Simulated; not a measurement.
# TbRu3B2, PBE: a self-consistent calculation at fixed positions

Program: an electronic-structure code (development build), plane waves with its own PAW datasets. The cell is a known structure type with other elements put in, then strained and with its atoms displaced. It was generated, and needn't be a real material.

## Input

Lengths are in Å, energies in eV and positions fractional. Keys for the starting density, mixing and convergence are left out.

```yaml
crystal:
  lattice:
    - [5.454351, -0.006527, 0.00956]
    - [-2.732828, 4.699313, -0.023459]
    - [0.005471, -0.012342, 3.100768]
  atoms:
    - { symbol: Tb, position: [0.003113, 0.99967, 0.022659] }
    - { symbol: Ru, position: [0.495469, 0.002236, 0.54464] }
    - { symbol: Ru, position: [0.500533, 0.493517, 0.566857] }
    - { symbol: Ru, position: [0.015962, 0.489026, 0.523294] }
    - { symbol: B, position: [0.364125, 0.672766, 0.017526] }
    - { symbol: B, position: [0.666729, 0.342134, 0.019375] }
kpoints:
  mp_grid: { grid: [4, 4, 6], shift: [0.0, 0.5, 0.5] }
magnetization:
  spin_polarized: false
scf:
  occupations: { method: fermi_dirac }
  lower_state_search: "off"
hamiltonian:
  pseudopotentials: { kind: paw }
  xc: pbe
basis:
  ecutwfc: 420
```

## Result

- Free energy: -27888.9100 eV per cell, -4648.1517 eV per atom (its zero depends on the PAW datasets)
- Energy extrapolated to zero smearing: -27888.5073 eV per cell
- Valence electrons: 73
- k-points at the start of the run: 48
- Spin: not polarised

Electrons near each atom are the smooth valence density's integral over a sphere (radii in Å: Tb 1.40, Ru 1.40, B 1.15). The spheres may overlap, only waves up to 11 Å⁻¹ are summed, and the values aren't ionic charges.

| Atom | Electrons |
|---|---|
| Tb 1 | 16.97 |
| Ru 2 | 15.50 |
| Ru 3 | 15.64 |
| Ru 4 | 15.41 |
| B 5 | 3.17 |
| B 6 | 3.12 |

Long-wave Fourier components of the smooth valence density, as its integral over the cell times exp(-iG·r), in electrons:

| h k l | d, Å | Re | Im |
|---|---|---|---|
| 1 -1 0 | 4.721 | 0.65 | 0.82 |
| 1 0 0 | 4.712 | -0.34 | -1.67 |
| 0 1 0 | 4.696 | 0.08 | -1.46 |
| 0 0 1 | 3.101 | -13.7 | 6.29 |
| 2 -1 0 | 2.727 | 4.36 | 2.61 |
| 1 -2 0 | 2.718 | 3.90 | -2.05 |
| 1 1 0 | 2.712 | 4.06 | -0.04 |
| 1 -1 1 | 2.600 | 17.9 | -2.34 |
| 0 1 -1 | 2.597 | 16.7 | 4.72 |
| 1 0 -1 | 2.591 | 16.1 | 6.79 |
| 1 0 1 | 2.589 | 16.5 | -4.89 |
| 1 -1 -1 | 2.583 | 17.7 | 0.56 |
| 0 1 1 | 2.578 | 17.0 | -2.57 |
| 2 -2 0 | 2.361 | 29.8 | -2.76 |

This state isn't known to be the ground state.
